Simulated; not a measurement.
# MnNi2S4, a composed functional: a self-consistent calculation at fixed positions

Program: an electronic-structure code (development build), plane waves with its own PAW datasets. The cell is a known structure type with other elements put in, at an estimated volume. It was generated, and needn't be a real material.

## Input

Lengths are in Å, energies in eV and positions fractional. Keys for the starting density, mixing and convergence are left out.

```yaml
crystal:
  lattice:
    - [0.0, 3.41141566, 0.0]
    - [5.92509079, 0.0, 0.0]
    - [-2.86073131, 1.70570833, -5.55508171]
  atoms:
    - { symbol: Mn, position: [0.5, 0.5, 0.0] }
    - { symbol: Ni, position: [0.242, 0.7673, 0.516] }
    - { symbol: Ni, position: [0.758, 0.2327, 0.484] }
    - { symbol: S, position: [0.87, 0.478, 0.26] }
    - { symbol: S, position: [0.13, 0.522, 0.74] }
    - { symbol: S, position: [0.381, 0.942, 0.238] }
    - { symbol: S, position: [0.619, 0.058, 0.762] }
kpoints:
  mp_grid: { grid: [6, 4, 3], shift: [0.5, 0.0, 0.0] }
magnetization:
  spin_polarized: false
scf:
  occupations: { method: fermi_dirac, width: 0.0535 }
  lower_state_search: "off"
hamiltonian:
  pseudopotentials: { kind: paw }
  xc:
    exchange: { pbe: { weight: 1.0, kappa: 0.749, mu: 0.1601 } }
    correlation: pbe
basis:
  ecutwfc: 420
```

## Result

- Free energy: -19068.7401 eV per cell, -2724.1057 eV per atom (its zero depends on the PAW datasets)
- Energy extrapolated to zero smearing: -19068.6929 eV per cell
- Valence electrons: 75
- k-points at the start of the run: 36
- Spin: not polarised

Electrons near each atom are the smooth valence density's integral over a sphere (radii in Å: Mn 1.40, Ni 1.38, S 1.32). The spheres may overlap, only waves up to 11 Å⁻¹ are summed, and the values aren't ionic charges.

| Atom | Electrons |
|---|---|
| Mn 1 | 14.73 |
| Ni 2 | 17.62 |
| Ni 3 | 17.62 |
| S 4 | 5.34 |
| S 5 | 5.34 |
| S 6 | 5.25 |
| S 7 | 5.25 |

Long-wave Fourier components of the smooth valence density, as its integral over the cell times exp(-iG·r), in electrons:

| h k l | d, Å | Re | Im |
|---|---|---|---|
| 0 0 1 | 5.555 | -19.2 | 0.00 |
| 0 1 0 | 5.268 | -10.0 | 0.00 |
| 0 1 -1 | 5.188 | -14.0 | 0.00 |
| 1 0 0 | 3.261 | -9.70 | 0.00 |
| 1 0 1 | 3.261 | -9.70 | 0.00 |
| 0 1 1 | 3.167 | -14.5 | 0.00 |
| 0 1 -2 | 3.115 | -13.2 | 0.00 |
| 0 2 -1 | 2.962 | 32.3 | 0.00 |
| 1 1 0 | 2.956 | 32.0 | 0.00 |
| 1 -1 1 | 2.956 | 32.0 | 0.00 |
| 0 0 2 | 2.777 | 26.7 | 0.00 |
| 0 2 0 | 2.634 | -8.56 | 0.00 |
| 1 -1 0 | 2.620 | -22.0 | 0.00 |
| 1 1 1 | 2.620 | -22.0 | 0.00 |

This state isn't known to be the ground state.
